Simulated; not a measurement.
# S4Li2Nb2, ωPBEh: a self-consistent calculation at fixed positions

Program: an electronic-structure code (development build), plane waves with its own PAW datasets. The cell is strained, with displaced atoms. It was generated, and needn't be a real material. It carries a charge of +1 e.

## Input

Lengths are in Å, energies in eV and positions fractional. Keys for the starting density, mixing and convergence are left out.

```yaml
crystal:
  lattice:
    - [1.709278, 2.90385, 0.007636]
    - [-1.656365, 2.873301, -0.010925]
    - [0.071881, -0.007354, 12.85021]
  atoms:
    - { symbol: S, position: [0.406449, 0.24623, 0.12718] }
    - { symbol: S, position: [0.603797, 0.721182, 0.629315] }
    - { symbol: S, position: [0.352927, 0.396557, 0.37446] }
    - { symbol: S, position: [0.660537, 0.662493, 0.862014] }
    - { symbol: Li, position: [0.982894, 0.96684, 0.006495] }
    - { symbol: Li, position: [0.020338, 0.004909, 0.497099] }
    - { symbol: Nb, position: [0.988933, 0.047964, 0.257931] }
    - { symbol: Nb, position: [0.03706, 0.028261, 0.732482] }
kpoints:
  mp_grid: { grid: [4, 4, 1], shift: [0, 0, 0] }
magnetization:
  spin_polarized: false
scf:
  occupations: { method: fermi_dirac }
hamiltonian:
  pseudopotentials: { kind: paw }
  xc: wpbeh
total_charge: 1
basis:
  ecutwfc: 420
```

## Result

The hybrid ran on the mesh above. Its free energy and density were then corrected to a 6×6×2 mesh, by adding the change that a PBE run showed between the two meshes.

- Free energy: -13148.0560 eV per cell, -1643.5070 eV per atom (its zero depends on the PAW datasets)
- Valence electrons: 55
- k-points at the start of the run: 10
- Spin: not polarised

Electrons near each atom are the smooth valence density's integral over a sphere (radii in Å: S 1.32, Li 1.40, Nb 1.40). The spheres may overlap, only waves up to 11 Å⁻¹ are summed, and the values aren't ionic charges.

| Atom | Electrons |
|---|---|
| S 1 | 5.45 |
| S 2 | 5.80 |
| S 3 | 5.58 |
| S 4 | 5.40 |
| Li 5 | 2.78 |
| Li 6 | 2.91 |
| Nb 7 | 11.32 |
| Nb 8 | 11.58 |

Long-wave Fourier components of the smooth valence density, as the integral over the cell of the density times exp(-iG·r), in electrons:

| h k l | d, Å | Re | Im |
|---|---|---|---|
| 0 0 1 | 12.850 | -2.24 | 0.12 |
| 0 0 2 | 6.425 | -17.8 | -1.45 |
| 0 0 3 | 4.283 | 3.78 | -0.93 |
| 0 0 4 | 3.212 | 5.74 | 0.97 |
| 1 0 0 | 2.931 | 9.43 | -0.85 |
| 1 1 0 | 2.888 | 12.0 | -3.67 |
| 0 1 0 | 2.885 | 12.4 | -2.11 |
| 1 0 1 | 2.863 | -3.93 | 1.15 |
| 1 0 -1 | 2.852 | 2.11 | 1.54 |
| 0 1 -1 | 2.821 | 6.49 | -0.42 |
| 1 1 -1 | 2.819 | -9.18 | 2.04 |
| 1 1 1 | 2.817 | 5.34 | -0.08 |
| 0 1 1 | 2.809 | -6.77 | -0.22 |
| 1 0 2 | 2.676 | -7.79 | 0.89 |

This state isn't known to be the ground state.
